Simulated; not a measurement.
# I4S4O2, PBEsol: a self-consistent calculation at fixed positions

Program: an electronic-structure code (development build), plane waves with its own PAW datasets. The cell is a known structure type with other elements put in, at an estimated volume. It was generated, and needn't be a real material.

## Input

Lengths are in Å, energies in eV and positions fractional. Keys for the starting density, mixing and convergence are left out.

```yaml
crystal:
  lattice:
    - [0.0, 0.0, 6.208559]
    - [7.107509, 0.0, 0.0]
    - [3.553755, 6.211148, -3.104279]
  atoms:
    - { symbol: I, position: [0.84922, 0.29914, 0.69844] }
    - { symbol: I, position: [0.15078, 0.70086, 0.30156] }
    - { symbol: I, position: [0.65078, 0.99758, 0.30156] }
    - { symbol: I, position: [0.34922, 0.00242, 0.69844] }
    - { symbol: S, position: [0.59013, 0.58214, 0.18026] }
    - { symbol: S, position: [0.40987, 0.41786, 0.81974] }
    - { symbol: S, position: [0.90987, 0.7624, 0.81974] }
    - { symbol: S, position: [0.09013, 0.2376, 0.18026] }
    - { symbol: O, position: [0.25, 0.5, 0.0] }
    - { symbol: O, position: [0.75, 0.5, 0.0] }
kpoints:
  mp_grid: { grid: [3, 3, 3], shift: [0.0, 0.0, 0.5] }
magnetization:
  spin_polarized: false
scf:
  occupations: { method: fermi_dirac }
  lower_state_search: "off"
hamiltonian:
  pseudopotentials: { kind: paw }
  xc: pbesol
basis:
  ecutwfc: 420
```

## Result

- Free energy: -34377.3974 eV per cell, -3437.7397 eV per atom (its zero depends on the PAW datasets)
- Energy extrapolated to zero smearing: -34377.2508 eV per cell
- Valence electrons: 104
- k-points at the start of the run: 8
- Spin: not polarised

Electrons near each atom are the smooth valence density's integral over a sphere (radii in Å: I 1.40, S 1.32, O 0.95). The spheres may overlap, only waves up to 11 Å⁻¹ are summed, and the values aren't ionic charges.

| Atom | Electrons |
|---|---|
| I 1 | 14.87 |
| I 2 | 14.87 |
| I 3 | 14.87 |
| I 4 | 14.87 |
| S 5 | 4.73 |
| S 6 | 4.73 |
| S 7 | 4.73 |
| S 8 | 4.73 |
| O 9 | 5.26 |
| O 10 | 5.26 |

Long-wave Fourier components of the smooth valence density, as its integral over the cell times exp(-iG·r), in electrons:

| h k l | d, Å | Re | Im |
|---|---|---|---|
| 0 0 1 | 6.211 | 0.48 | 0.00 |
| 0 1 0 | 6.169 | 1.82 | 0.00 |
| 0 1 1 | 6.169 | 1.82 | 0.00 |
| 1 1 1 | 3.736 | 25.4 | 0.00 |
| 1 1 -1 | 3.736 | -25.4 | 0.00 |
| 1 -1 0 | 3.736 | -25.4 | 0.00 |
| 1 -1 -2 | 3.736 | 25.4 | 0.00 |
| 0 1 2 | 3.578 | -34.7 | 0.00 |
| 0 1 -1 | 3.578 | -34.7 | 0.00 |
| 0 2 1 | 3.554 | -10.8 | 0.00 |
| 0 0 2 | 3.106 | -31.0 | 0.00 |
| 2 0 -1 | 3.104 | 42.9 | 0.00 |
| 0 2 0 | 3.085 | 9.95 | 0.00 |
| 0 2 2 | 3.085 | 9.95 | 0.00 |

This state isn't known to be the ground state.
